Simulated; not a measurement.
# Ir3Hf, PBE: a self-consistent calculation at fixed positions

Program: an electronic-structure code (development build), plane waves with its own PAW datasets. The cell is a slab in vacuum. It was generated, and needn't be a real material.

## Input

Lengths are in Å, energies in eV and positions fractional. Keys for the starting density, mixing and convergence are left out.

```yaml
crystal:
  lattice:
    - [4.062595, 0.0, 0.0]
    - [0.007973, -4.068912, 0.0]
    - [0.0, 0.0, 13.708555]
  atoms:
    - { symbol: Ir, position: [0.008932, 0.462023, 0.059963] }
    - { symbol: Ir, position: [0.49138, 0.519511, 0.240915] }
    - { symbol: Ir, position: [0.417136, 0.045539, 0.072666] }
    - { symbol: Hf, position: [0.017769, 0.972856, 0.233637] }
kpoints:
  mp_grid: { grid: [5, 5, 1], shift: [0.5, 0.0, 0.0] }
magnetization:
  spin_polarized: false
scf:
  occupations: { method: fermi_dirac }
  lower_state_search: "off"
hamiltonian:
  pseudopotentials: { kind: paw }
  xc: pbe
basis:
  ecutwfc: 420
```

## Result

- Free energy: -51522.4258 eV per cell, -12880.6064 eV per atom (its zero depends on the PAW datasets)
- Energy extrapolated to zero smearing: -51522.2954 eV per cell
- Valence electrons: 77
- k-points at the start of the run: 13
- Spin: not polarised

Electrons near each atom are the smooth valence density's integral over a sphere (radii in Å: Ir 1.40, Hf 1.40). The spheres may overlap, only waves up to 11 Å⁻¹ are summed, and the values aren't ionic charges.

| Atom | Electrons |
|---|---|
| Ir 1 | 15.68 |
| Ir 2 | 15.75 |
| Ir 3 | 15.76 |
| Hf 4 | 23.77 |

Long-wave Fourier components of the smooth valence density, as its integral over the cell times exp(-iG·r), in electrons:

| h k l | d, Å | Re | Im |
|---|---|---|---|
| 0 0 1 | 13.709 | 33.7 | -55.1 |
| 0 0 2 | 6.854 | -17.9 | -29.0 |
| 0 0 3 | 4.569 | -0.65 | 8.41 |
| 0 1 0 | 4.069 | 7.30 | -1.44 |
| 1 0 0 | 4.063 | 9.18 | -9.97 |
| 0 1 1 | 3.901 | 3.23 | -13.5 |
| 0 1 -1 | 3.901 | -1.46 | 2.76 |
| 1 0 1 | 3.895 | -2.62 | -13.7 |
| 1 0 -1 | 3.895 | 9.12 | 0.84 |
| 0 1 2 | 3.499 | -12.0 | -12.2 |
| 0 1 -2 | 3.499 | -4.78 | -4.82 |
| 1 0 2 | 3.495 | -10.3 | -3.89 |
| 1 0 -2 | 3.495 | 0.62 | 1.45 |
| 0 0 4 | 3.427 | 25.8 | -11.6 |

This state isn't known to be the ground state.
